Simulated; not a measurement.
# Au4Sn4Ca4, PBE: a self-consistent calculation at fixed positions

Program: an electronic-structure code (development build), plane waves with its own PAW datasets. The cell is a slab in vacuum. It was generated, and needn't be a real material.

## Input

Lengths are in Å, energies in eV and positions fractional. Keys for the starting density, mixing and convergence are left out.

```yaml
crystal:
  lattice:
    - [5.804999, 0.0, 0.0]
    - [-1.773996, 4.12705, 0.0]
    - [0.0, 0.0, 26.87707487]
  atoms:
    - { symbol: Au, position: [0.697717, 0.949167, 0.47360681] }
    - { symbol: Au, position: [0.665894, 0.548975, 0.68374535] }
    - { symbol: Au, position: [0.36917, 0.910309, 0.40111728] }
    - { symbol: Au, position: [0.22765, 0.271627, 0.60313088] }
    - { symbol: Sn, position: [0.240295, 0.362694, 0.4365809] }
    - { symbol: Sn, position: [0.074127, 0.695214, 0.62893261] }
    - { symbol: Sn, position: [0.735363, 0.009969, 0.32765476] }
    - { symbol: Sn, position: [0.494624, 0.418566, 0.50778613] }
    - { symbol: Ca, position: [0.319142, 0.399381, 0.31625465] }
    - { symbol: Ca, position: [0.206079, 0.845869, 0.51651267] }
    - { symbol: Ca, position: [0.810079, 0.597008, 0.40581067] }
    - { symbol: Ca, position: [0.687218, 0.949621, 0.57885308] }
kpoints:
  mp_grid: { grid: [4, 4, 1], shift: [0.0, 0.0, 0.0] }
magnetization:
  spin_polarized: false
scf:
  occupations: { method: fermi_dirac }
  lower_state_search: "off"
hamiltonian:
  pseudopotentials: { kind: paw }
  xc: pbe
efield:
  axis: 3
  dipole_correction: true
basis:
  ecutwfc: 420
```

## Result

- Free energy: -83960.2451 eV per cell, -6996.6871 eV per atom (its zero depends on the PAW datasets)
- Energy extrapolated to zero smearing: -83960.1529 eV per cell
- Valence electrons: 172
- k-points at the start of the run: 10
- Spin: not polarised

Electrons near each atom are the smooth valence density's integral over a sphere (radii in Å: Au 1.40, Sn 1.40, Ca 1.40). The spheres may overlap, only waves up to 11 Å⁻¹ are summed, and the values aren't ionic charges.

| Atom | Electrons |
|---|---|
| Au 1 | 18.18 |
| Au 2 | 17.70 |
| Au 3 | 18.15 |
| Au 4 | 18.06 |
| Sn 5 | 12.80 |
| Sn 6 | 12.49 |
| Sn 7 | 12.34 |
| Sn 8 | 12.97 |
| Ca 9 | 8.45 |
| Ca 10 | 8.82 |
| Ca 11 | 8.66 |
| Ca 12 | 8.55 |

Long-wave Fourier components of the smooth valence density, as its integral over the cell times exp(-iG·r), in electrons:

| h k l | d, Å | Re | Im |
|---|---|---|---|
| 0 0 1 | 26.877 | -130 | -1.20 |
| 0 0 2 | 13.438 | 42.5 | 4.17 |
| 0 0 3 | 8.959 | 19.2 | -9.26 |
| 0 0 4 | 6.719 | -23.9 | 14.9 |
| 0 0 5 | 5.375 | 0.50 | -18.5 |
| 1 0 0 | 5.333 | -24.9 | -4.01 |
| 1 0 1 | 5.231 | 16.2 | 17.5 |
| 1 0 -1 | 5.231 | 22.0 | -0.20 |
| 1 0 2 | 4.957 | -11.6 | -28.4 |
| 1 0 -2 | 4.957 | -6.95 | 1.55 |
| 1 0 3 | 4.583 | 18.0 | 18.6 |
| 1 0 -3 | 4.583 | -3.07 | -10.9 |
| 0 0 6 | 4.479 | 9.24 | 18.3 |
| 1 0 4 | 4.177 | -24.1 | 12.0 |

This state isn't known to be the ground state.
